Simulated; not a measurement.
# O6Ba2B2Ca, a composed functional: a self-consistent calculation at fixed positions

Program: an electronic-structure code (development build), plane waves with its own PAW datasets. The cell is a slab in vacuum. It was generated, and needn't be a real material.

## Input

Lengths are in Å, energies in eV and positions fractional. Keys for the starting density, mixing and convergence are left out.

```yaml
crystal:
  lattice:
    - [5.387686, 0.0, 0.0]
    - [-2.581187, -4.617592, 0.0]
    - [0.0, 0.0, 21.76995929]
  atoms:
    - { symbol: O, position: [0.089246, 0.617878, 0.6095537] }
    - { symbol: O, position: [0.534264, 0.820755, 0.43642541] }
    - { symbol: Ba, position: [0.609723, 0.359003, 0.47377801] }
    - { symbol: Ba, position: [0.010668, 0.080137, 0.57291775] }
    - { symbol: O, position: [0.497167, 0.602801, 0.58267638] }
    - { symbol: O, position: [0.115395, 0.399217, 0.46289727] }
    - { symbol: O, position: [0.114944, 0.836776, 0.46260694] }
    - { symbol: O, position: [0.49555, 0.043263, 0.58483134] }
    - { symbol: B, position: [0.348618, 0.746667, 0.59065048] }
    - { symbol: B, position: [0.256942, 0.682862, 0.45552719] }
    - { symbol: Ca, position: [0.981095, 0.041311, 0.3904463] }
kpoints:
  mp_grid: { grid: [4, 4, 1], shift: [0.0, 0.0, 0.0] }
magnetization:
  spin_polarized: false
scf:
  occupations: { method: fermi_dirac }
  lower_state_search: "off"
hamiltonian:
  pseudopotentials: { kind: paw }
  xc:
    exchange: { pbe: { weight: 1.0, kappa: 0.633, mu: 0.2785 } }
    correlation: pbesol
efield:
  axis: 3
  dipole_correction: true
  amplitude: -0.235
basis:
  ecutwfc: 420
```

## Result

- Free energy: -17609.3641 eV per cell, -1600.8513 eV per atom (its zero depends on the PAW datasets)
- Energy extrapolated to zero smearing: -17609.2854 eV per cell
- Valence electrons: 72
- k-points at the start of the run: 10
- Spin: not polarised

Electrons near each atom are the smooth valence density's integral over a sphere (radii in Å: O 0.95, Ba 1.40, B 1.15, Ca 1.40). The spheres may overlap, only waves up to 11 Å⁻¹ are summed, and the values aren't ionic charges.

| Atom | Electrons |
|---|---|
| O 1 | 5.85 |
| O 2 | 5.85 |
| Ba 3 | 7.42 |
| Ba 4 | 7.39 |
| O 5 | 5.81 |
| O 6 | 5.94 |
| O 7 | 5.90 |
| O 8 | 5.80 |
| B 9 | 5.93 |
| B 10 | 5.68 |
| Ca 11 | 8.52 |

Long-wave Fourier components of the smooth valence density, as the integral over the cell of the density times exp(-iG·r), in electrons:

| h k l | d, Å | Re | Im |
|---|---|---|---|
| 0 0 1 | 21.770 | -63.3 | 2.14 |
| 0 0 2 | 10.885 | 41.1 | -2.88 |
| 0 0 3 | 7.257 | -14.0 | 0.97 |
| 0 0 4 | 5.442 | -8.55 | 3.85 |
| 1 0 0 | 4.703 | 3.88 | -8.35 |
| 0 1 0 | 4.618 | 5.24 | 6.14 |
| 1 -1 0 | 4.604 | -0.76 | 7.21 |
| 1 0 1 | 4.597 | -0.11 | 3.29 |
| 1 0 -1 | 4.597 | -4.86 | 11.5 |
| 0 1 1 | 4.517 | -5.97 | -9.12 |
| 0 1 -1 | 4.517 | -1.70 | -1.00 |
| 1 -1 1 | 4.504 | 2.18 | -11.1 |
| 1 -1 -1 | 4.504 | -0.20 | -0.58 |
| 0 0 5 | 4.354 | 20.9 | -10.4 |

This state isn't known to be the ground state.
